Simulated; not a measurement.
# Rb2Cl5V2, r2SCAN: a self-consistent calculation at fixed positions

Program: an electronic-structure code (development build), plane waves with its own PAW datasets. The cell is a crystal's, with a point defect. It was generated, and needn't be a real material.

## Input

Lengths are in Å, energies in eV and positions fractional. Keys for the starting density, mixing and convergence are left out.

```yaml
crystal:
  lattice:
    - [6.851506, 0.144981, 0.008386]
    - [-3.300195, 6.106154, -0.084362]
    - [0.007119, -0.078575, 6.261526]
  atoms:
    - { symbol: Rb, position: [0.317141, 0.644205, 0.752822] }
    - { symbol: Rb, position: [0.670512, 0.345766, 0.260442] }
    - { symbol: Cl, position: [0.169662, 0.302652, 0.238893] }
    - { symbol: Cl, position: [0.827093, 0.152673, 0.748026] }
    - { symbol: Cl, position: [0.674644, 0.843428, 0.244751] }
    - { symbol: Cl, position: [0.1618, 0.852922, 0.225049] }
    - { symbol: Cl, position: [0.303674, 0.162924, 0.770678] }
    - { symbol: V, position: [0.990073, 0.989157, 0.989305] }
    - { symbol: V, position: [0.009531, 0.99653, 0.5168] }
kpoints:
  mp_grid: { grid: [3, 3, 3], shift: [0.0, 0.5, 0.0] }
magnetization:
  spin_polarized: false
scf:
  occupations: { method: gaussian, width: 0.1796 }
  lower_state_search: "off"
hamiltonian:
  pseudopotentials: { kind: paw }
  xc: r2scan
basis:
  ecutwfc: 500
```

## Result

- Free energy: -17818.6822 eV per cell, -1979.8536 eV per atom (its zero depends on the PAW datasets)
- Energy extrapolated to zero smearing: -17818.5819 eV per cell
- Valence electrons: 79
- k-points at the start of the run: 14
- Spin: not polarised

Electrons near each atom are the smooth valence density's integral over a sphere (radii in Å: Rb 1.40, Cl 1.28, V 1.40). The spheres may overlap, only waves up to 11 Å⁻¹ are summed, and the values aren't ionic charges.

| Atom | Electrons |
|---|---|
| Rb 1 | 7.44 |
| Rb 2 | 7.44 |
| Cl 3 | 6.27 |
| Cl 4 | 6.27 |
| Cl 5 | 6.24 |
| Cl 6 | 6.30 |
| Cl 7 | 6.31 |
| V 8 | 12.05 |
| V 9 | 11.89 |

Long-wave Fourier components of the smooth valence density, as its integral over the cell times exp(-iG·r), in electrons:

| h k l | d, Å | Re | Im |
|---|---|---|---|
| 0 0 1 | 6.260 | 1.97 | -3.93 |
| 0 1 0 | 6.173 | 25.9 | -5.10 |
| 1 0 0 | 6.096 | 20.6 | -5.57 |
| 1 -1 0 | 5.885 | 21.9 | 3.63 |
| 0 1 -1 | 4.453 | -1.30 | -2.13 |
| 1 0 -1 | 4.389 | -6.18 | -0.99 |
| 1 0 1 | 4.346 | 7.01 | -0.54 |
| 0 1 1 | 4.340 | 3.19 | 3.67 |
| 1 -1 1 | 4.320 | -6.72 | -1.10 |
| 1 -1 -1 | 4.256 | 7.92 | 1.74 |
| 1 1 0 | 3.594 | 24.1 | 0.62 |
| 1 -2 0 | 3.464 | 23.9 | 0.06 |
| 2 -1 0 | 3.424 | 15.5 | -3.38 |
| 1 1 -1 | 3.145 | 1.43 | -3.94 |

This state isn't known to be the ground state.
